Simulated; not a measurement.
# Cu2V2O4, PBE: a self-consistent calculation at fixed positions

Program: an electronic-structure code (development build), plane waves with its own PAW datasets. The cell is a known structure type with other elements put in, at an estimated volume. It was generated, and needn't be a real material.

## Input

Lengths are in Å, energies in eV and positions fractional. Keys for the starting density, mixing and convergence are left out.

```yaml
crystal:
  lattice:
    - [1.57820886, 2.73353842, 0.0]
    - [-1.57820886, 2.73353842, 0.0]
    - [0.0, 0.0, 10.77656895]
  atoms:
    - { symbol: Cu, position: [0.0, 0.0, 0.0] }
    - { symbol: Cu, position: [0.0, 0.0, 0.5] }
    - { symbol: V, position: [0.3333, 0.3334, 0.25] }
    - { symbol: V, position: [0.6666, 0.6667, 0.75] }
    - { symbol: O, position: [0.3333, 0.3334, 0.0919] }
    - { symbol: O, position: [0.6666, 0.6667, 0.5919] }
    - { symbol: O, position: [0.3333, 0.3334, 0.4081] }
    - { symbol: O, position: [0.6667, 0.6667, 0.9081] }
kpoints:
  mp_grid: { grid: [7, 7, 2], shift: [0.0, 0.0, 0.5] }
magnetization:
  spin_polarized: false
scf:
  occupations: { method: fermi_dirac, width: 0.0596 }
hamiltonian:
  pseudopotentials: { kind: paw }
  xc: pbe
basis:
  ecutwfc: 420
```

## Result

- Free energy: -21341.1618 eV per cell, -2667.6452 eV per atom (its zero depends on the PAW datasets)
- Energy extrapolated to zero smearing: -21341.1066 eV per cell
- Valence electrons: 88
- k-points at the start of the run: 49
- Spin: not polarised

Electrons near each atom are the smooth valence density's integral over a sphere (radii in Å: Cu 1.40, V 1.40, O 0.95). The spheres may overlap, only waves up to 11 Å⁻¹ are summed, and the values aren't ionic charges.

| Atom | Electrons |
|---|---|
| Cu 1 | 18.82 |
| Cu 2 | 18.82 |
| V 3 | 13.44 |
| V 4 | 13.44 |
| O 5 | 5.78 |
| O 6 | 5.78 |
| O 7 | 5.78 |
| O 8 | 5.78 |

Long-wave Fourier components of the smooth valence density, as its integral over the cell times exp(-iG·r), in electrons:

| h k l | d, Å | Re | Im |
|---|---|---|---|
| 0 0 2 | 5.388 | 21.4 | 0.00 |
| 1 1 0 | 2.733 | 11.7 | 0.00 |
| 0 1 0 | 2.733 | 11.7 | 0.01 |
| 1 0 0 | 2.733 | 11.7 | 0.00 |
| 0 0 4 | 2.694 | 31.6 | 0.00 |
| 1 1 1 | 2.650 | 20.7 | 0.00 |
| 1 1 -1 | 2.650 | -20.7 | 0.00 |
| 0 1 1 | 2.650 | -20.7 | 0.01 |
| 0 1 -1 | 2.650 | 20.7 | -0.01 |
| 1 0 1 | 2.650 | -20.7 | 0.00 |
| 1 0 -1 | 2.650 | 20.7 | 0.01 |
| 1 1 2 | 2.438 | 30.0 | 0.00 |
| 1 1 -2 | 2.438 | 30.1 | 0.00 |
| 0 1 2 | 2.438 | 30.1 | 0.00 |

This state isn't known to be the ground state.
